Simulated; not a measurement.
# B8Os6Sc2, a composed functional: a self-consistent calculation at fixed positions

Program: an electronic-structure code (development build), plane waves with its own PAW datasets. The cell is a slab in vacuum. It was generated, and needn't be a real material.

## Input

Lengths are in Å, energies in eV and positions fractional. Keys for the starting density, mixing and convergence are left out.

```yaml
crystal:
  lattice:
    - [7.356357, 0.0, 0.0]
    - [0.000519, -9.779145, 0.0]
    - [0.0, 0.0, 19.20269636]
  atoms:
    - { symbol: B, position: [0.604938, 0.754526, 0.49370116] }
    - { symbol: B, position: [0.189736, 0.254919, 0.49368518] }
    - { symbol: Os, position: [0.409677, 0.388825, 0.52875204] }
    - { symbol: Os, position: [0.175671, 0.894291, 0.55510653] }
    - { symbol: Os, position: [0.388771, 0.598982, 0.44264617] }
    - { symbol: Os, position: [0.409061, 0.101417, 0.54251844] }
    - { symbol: B, position: [0.198206, 0.748975, 0.4663007] }
    - { symbol: B, position: [0.593897, 0.240962, 0.50033949] }
    - { symbol: Sc, position: [0.74886, 0.008589, 0.55735383] }
    - { symbol: Sc, position: [0.780869, 0.492452, 0.55075322] }
    - { symbol: B, position: [0.45914, 0.887429, 0.55142709] }
    - { symbol: B, position: [0.117828, 0.378071, 0.54890871] }
    - { symbol: B, position: [0.075696, 0.096605, 0.53772271] }
    - { symbol: B, position: [0.447163, 0.598637, 0.55383551] }
    - { symbol: Os, position: [0.889014, 0.724784, 0.48718878] }
    - { symbol: Os, position: [0.895055, 0.240146, 0.4907346] }
kpoints:
  mp_grid: { grid: [3, 2, 1], shift: [0.5, 0.5, 0.0] }
magnetization:
  spin_polarized: false
scf:
  occupations: { method: fermi_dirac }
  lower_state_search: "off"
hamiltonian:
  pseudopotentials: { kind: paw }
  xc: { exchange: rpbe, correlation: pbe }
efield:
  axis: 3
  dipole_correction: true
basis:
  ecutwfc: 420
```

## Result

- Free energy: -73902.4160 eV per cell, -4618.9010 eV per atom (its zero depends on the PAW datasets)
- Energy extrapolated to zero smearing: -73902.1752 eV per cell
- Valence electrons: 142
- k-points at the start of the run: 3
- Spin: not polarised

Electrons near each atom are the smooth valence density's integral over a sphere (radii in Å: B 1.15, Os 1.40, Sc 1.40). The spheres may overlap, only waves up to 11 Å⁻¹ are summed, and the values aren't ionic charges.

| Atom | Electrons |
|---|---|
| B 1 | 2.58 |
| B 2 | 3.01 |
| Os 3 | 15.06 |
| Os 4 | 14.81 |
| Os 5 | 14.71 |
| Os 6 | 14.90 |
| B 7 | 2.65 |
| B 8 | 2.95 |
| Sc 9 | 9.46 |
| Sc 10 | 9.42 |
| B 11 | 2.83 |
| B 12 | 2.67 |
| B 13 | 2.82 |
| B 14 | 2.57 |
| Os 15 | 14.63 |
| Os 16 | 14.87 |

Long-wave Fourier components of the smooth valence density, as its integral over the cell times exp(-iG·r), in electrons:

| h k l | d, Å | Re | Im |
|---|---|---|---|
| 0 0 1 | 19.203 | -135 | 14.4 |
| 0 1 0 | 9.779 | -0.86 | -1.93 |
| 0 0 2 | 9.601 | 116 | -26.0 |
| 0 1 1 | 8.714 | 6.21 | 12.2 |
| 0 1 -1 | 8.714 | -3.98 | -7.06 |
| 1 0 0 | 7.356 | -7.88 | -6.97 |
| 1 0 1 | 6.870 | 7.24 | 4.83 |
| 1 0 -1 | 6.870 | 6.39 | 6.90 |
| 0 1 2 | 6.851 | -11.3 | -21.5 |
| 0 1 -2 | 6.851 | 7.66 | 12.9 |
| 0 0 3 | 6.401 | -88.5 | 33.0 |
| 1 1 0 | 5.879 | 13.3 | 3.33 |
| 1 -1 0 | 5.879 | 7.27 | -9.13 |
| 1 0 2 | 5.839 | -4.82 | -0.67 |

This state isn't known to be the ground state.
